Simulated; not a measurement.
# CaF6Pd, PBE with spin-orbit coupling: a self-consistent calculation at fixed positions

Program: an electronic-structure code (development build), plane waves with its own PAW datasets. The cell is strained, with displaced atoms. It was generated, and needn't be a real material.

## Input

Lengths are in Å, energies in eV and positions fractional. Keys for the starting density, mixing and convergence are left out.

```yaml
crystal:
  lattice:
    - [2.462939, 4.588523, -0.000317]
    - [-2.524227, 4.623907, 0.093722]
    - [-2.591918, 1.603627, 5.010429]
  atoms:
    - { symbol: Ca, position: [0.497046, 0.005933, 0.517283] }
    - { symbol: F, position: [0.246015, 0.872642, 0.791853] }
    - { symbol: F, position: [0.847058, 0.495304, 0.803065] }
    - { symbol: F, position: [0.650111, 0.132704, 0.73829] }
    - { symbol: F, position: [0.753231, 0.185547, 0.242003] }
    - { symbol: F, position: [0.088993, 0.538429, 0.224071] }
    - { symbol: F, position: [0.334766, 0.883673, 0.204806] }
    - { symbol: Pd, position: [0.998587, 0.019332, 0.975572], spin: 1, spin_axis: [-0.44196, 0.27344, 0.85434] }
kpoints:
  mp_grid: { grid: [4, 5, 4], shift: [0.0, 0.0, 0.5] }
magnetization:
  noncollinear: true
  spin_orbit: true
scf:
  occupations: { method: fermi_dirac }
hamiltonian:
  pseudopotentials: { kind: paw_fr }
  xc: pbe
basis:
  ecutwfc: 420
```

## Result

- Free energy: -13641.8258 eV per cell, -1705.2282 eV per atom (its zero depends on the PAW datasets)
- Energy extrapolated to zero smearing: -13641.8257 eV per cell
- Valence electrons: 70
- k-points at the start of the run: 80
- Spin: spinor wavefunctions, with every site's spin moment under 0.01 μB

Electrons near each atom are the smooth valence density's integral over a sphere (radii in Å: Ca 1.40, F 0.96, Pd 1.40). The spheres may overlap, only waves up to 11 Å⁻¹ are summed, and the values aren't ionic charges.

| Atom | Electrons |
|---|---|
| Ca 1 | 8.91 |
| F 2 | 6.83 |
| F 3 | 6.77 |
| F 4 | 6.74 |
| F 5 | 6.63 |
| F 6 | 6.68 |
| F 7 | 6.74 |
| Pd 8 | 18.42 |

Long-wave Fourier components of the smooth valence density, as its integral over the cell times exp(-iG·r), in electrons:

| h k l | d, Å | Re | Im |
|---|---|---|---|
| 0 0 1 | 4.945 | 13.5 | 2.71 |
| 1 1 0 | 4.373 | 11.9 | -3.99 |
| 0 1 1 | 4.274 | 6.20 | 5.62 |
| 1 0 0 | 4.158 | 8.97 | 1.55 |
| 1 1 1 | 3.948 | 23.6 | -4.62 |
| 1 0 -1 | 3.796 | 26.7 | -0.63 |
| 0 1 0 | 3.722 | 22.6 | -2.27 |
| 0 1 2 | 2.898 | 12.5 | -0.56 |
| 1 1 -1 | 2.861 | 12.5 | -5.74 |
| 1 0 1 | 2.794 | 11.9 | -2.54 |
| 1 2 1 | 2.630 | 1.11 | -0.35 |
| 2 1 0 | 2.599 | 1.41 | -0.29 |
| 1 1 2 | 2.517 | 4.32 | 3.38 |
| 1 -1 -1 | 2.492 | 2.05 | -4.25 |

This state isn't known to be the ground state.
